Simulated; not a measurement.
# InAl2Y3Ge2Ni, r2SCAN: a self-consistent calculation at fixed positions

Program: an electronic-structure code (development build), plane waves with its own PAW datasets. The cell is a crystal's, with a point defect. It was generated, and needn't be a real material.

## Input

Lengths are in Å, energies in eV and positions fractional. Keys for the starting density, mixing and convergence are left out.

```yaml
crystal:
  lattice:
    - [3.590004, 6.211326, -0.000614]
    - [-3.580703, 6.205956, -0.001523]
    - [0.000543, -0.000738, 4.274961]
  atoms:
    - { symbol: In, position: [0.240925, 0.776685, 0.502946] }
    - { symbol: Al, position: [0.762511, 0.998678, 0.493948] }
    - { symbol: Al, position: [0.024812, 0.244582, 0.531091] }
    - { symbol: "Y", position: [0.5926, 0.387972, 3.5e-05] }
    - { symbol: "Y", position: [0.387203, 0.996896, 0.026714] }
    - { symbol: "Y", position: [4.8e-05, 0.564597, 0.996192] }
    - { symbol: Ge, position: [0.363723, 0.315803, 0.462862] }
    - { symbol: Ge, position: [0.678907, 0.642591, 0.501893] }
    - { symbol: Ni, position: [0.982484, 0.024874, 0.956485] }
kpoints:
  mp_grid: { grid: [3, 3, 4], shift: [0.0, 0.0, 0.0] }
magnetization:
  spin_polarized: false
scf:
  occupations: { method: fermi_dirac }
  lower_state_search: "off"
hamiltonian:
  pseudopotentials: { kind: paw }
  xc: r2scan
basis:
  ecutwfc: 500
```

## Result

- Free energy: -32728.8901 eV per cell, -3636.5433 eV per atom (its zero depends on the PAW datasets)
- Energy extrapolated to zero smearing: -32728.8184 eV per cell
- Valence electrons: 98
- k-points at the start of the run: 19
- Spin: not polarised

Electrons near each atom are the smooth valence density's integral over a sphere (radii in Å: In 1.40, Al 1.40, Y 1.40, Ge 1.40, Ni 1.38). The spheres may overlap, only waves up to 11 Å⁻¹ are summed, and the values aren't ionic charges.

| Atom | Electrons |
|---|---|
| In 1 | 11.58 |
| Al 2 | 1.96 |
| Al 3 | 2.10 |
| Y 4 | 8.91 |
| Y 5 | 8.89 |
| Y 6 | 8.83 |
| Ge 7 | 13.17 |
| Ge 8 | 13.10 |
| Ni 9 | 17.64 |

Long-wave Fourier components of the smooth valence density, as its integral over the cell times exp(-iG·r), in electrons:

| h k l | d, Å | Re | Im |
|---|---|---|---|
| 1 0 0 | 6.214 | 0.48 | -6.65 |
| 1 1 0 | 6.209 | 10.9 | -3.33 |
| 0 1 0 | 6.206 | 1.57 | 2.56 |
| 0 0 1 | 4.275 | 1.78 | 1.05 |
| 2 1 0 | 3.587 | 23.5 | 0.07 |
| 1 -1 0 | 3.585 | 17.8 | -14.4 |
| 1 2 0 | 3.582 | 32.6 | -4.35 |
| 1 0 1 | 3.522 | 17.5 | 13.7 |
| 1 0 -1 | 3.522 | 23.2 | 0.46 |
| 1 1 -1 | 3.522 | 8.55 | -6.10 |
| 0 1 -1 | 3.521 | 19.8 | -13.8 |
| 1 1 1 | 3.521 | 12.5 | 5.39 |
| 0 1 1 | 3.520 | 16.4 | -6.48 |
| 2 0 0 | 3.107 | 6.42 | 4.54 |

This state isn't known to be the ground state.
